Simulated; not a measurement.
# Si8Li4Ca4, PBE: a self-consistent calculation at fixed positions

Program: an electronic-structure code (development build), plane waves with its own PAW datasets. The cell is strained, with displaced atoms. It was generated, and needn't be a real material.

## Input

Lengths are in Å, energies in eV and positions fractional. Keys for the starting density, mixing and convergence are left out.

```yaml
crystal:
  lattice:
    - [7.910386, -0.004662, 0.036416]
    - [-0.00222, 3.728307, -0.000798]
    - [0.048782, -0.002245, 10.531411]
  atoms:
    - { symbol: Si, position: [0.234217, 0.237625, 0.429534] }
    - { symbol: Si, position: [0.270343, 0.7441, 0.927704] }
    - { symbol: Si, position: [0.717442, 0.257672, 0.061008] }
    - { symbol: Si, position: [0.775769, 0.765351, 0.576209] }
    - { symbol: Li, position: [0.001613, 0.239793, 0.616079] }
    - { symbol: Li, position: [0.502173, 0.736103, 0.107161] }
    - { symbol: Li, position: [0.502292, 0.240824, 0.888006] }
    - { symbol: Li, position: [0.001339, 0.768937, 0.387463] }
    - { symbol: Si, position: [0.66952, 0.293552, 0.677795] }
    - { symbol: Si, position: [0.826934, 0.770147, 0.166403] }
    - { symbol: Si, position: [0.153106, 0.282489, 0.822595] }
    - { symbol: Si, position: [0.333308, 0.775971, 0.321137] }
    - { symbol: Ca, position: [0.13821, 0.264362, 0.125917] }
    - { symbol: Ca, position: [0.377992, 0.800546, 0.650904] }
    - { symbol: Ca, position: [0.629725, 0.227575, 0.3555] }
    - { symbol: Ca, position: [0.865309, 0.758964, 0.875425] }
kpoints:
  mp_grid: { grid: [3, 5, 2], shift: [0.5, 0.5, 0.5] }
magnetization:
  spin_polarized: false
scf:
  occupations: { method: fermi_dirac }
  lower_state_search: "off"
hamiltonian:
  pseudopotentials: { kind: paw }
  xc: pbe
basis:
  ecutwfc: 420
```

## Result

- Free energy: -13178.6836 eV per cell, -823.6677 eV per atom (its zero depends on the PAW datasets)
- Energy extrapolated to zero smearing: -13178.5942 eV per cell
- Valence electrons: 84
- k-points at the start of the run: 15
- Spin: not polarised

Electrons near each atom are the smooth valence density's integral over a sphere (radii in Å: Si 1.40, Li 1.40, Ca 1.40). The spheres may overlap, only waves up to 11 Å⁻¹ are summed, and the values aren't ionic charges.

| Atom | Electrons |
|---|---|
| Si 1 | 3.44 |
| Si 2 | 3.46 |
| Si 3 | 3.49 |
| Si 4 | 3.47 |
| Li 5 | 2.89 |
| Li 6 | 2.93 |
| Li 7 | 2.91 |
| Li 8 | 2.80 |
| Si 9 | 3.49 |
| Si 10 | 3.44 |
| Si 11 | 3.45 |
| Si 12 | 3.47 |
| Ca 13 | 8.48 |
| Ca 14 | 8.49 |
| Ca 15 | 8.47 |
| Ca 16 | 8.53 |

Long-wave Fourier components of the smooth valence density, as its integral over the cell times exp(-iG·r), in electrons:

| h k l | d, Å | Re | Im |
|---|---|---|---|
| 0 0 1 | 10.531 | 2.52 | 0.76 |
| 1 0 0 | 7.910 | -0.93 | 0.38 |
| 1 0 1 | 6.353 | 8.33 | 0.28 |
| 1 0 -1 | 6.297 | 8.06 | -0.20 |
| 0 0 2 | 5.266 | -2.36 | 0.11 |
| 1 0 2 | 4.402 | -5.15 | 0.94 |
| 1 0 -2 | 4.365 | 10.3 | 0.38 |
| 2 0 0 | 3.955 | -4.61 | -0.39 |
| 0 1 0 | 3.728 | 2.93 | -0.18 |
| 2 0 1 | 3.714 | -16.3 | 0.73 |
| 2 0 -1 | 3.691 | 14.0 | -1.11 |
| 0 1 -1 | 3.515 | 7.75 | -0.03 |
| 0 1 1 | 3.514 | -12.9 | 1.04 |
| 0 0 3 | 3.510 | 3.54 | -0.91 |

This state isn't known to be the ground state.
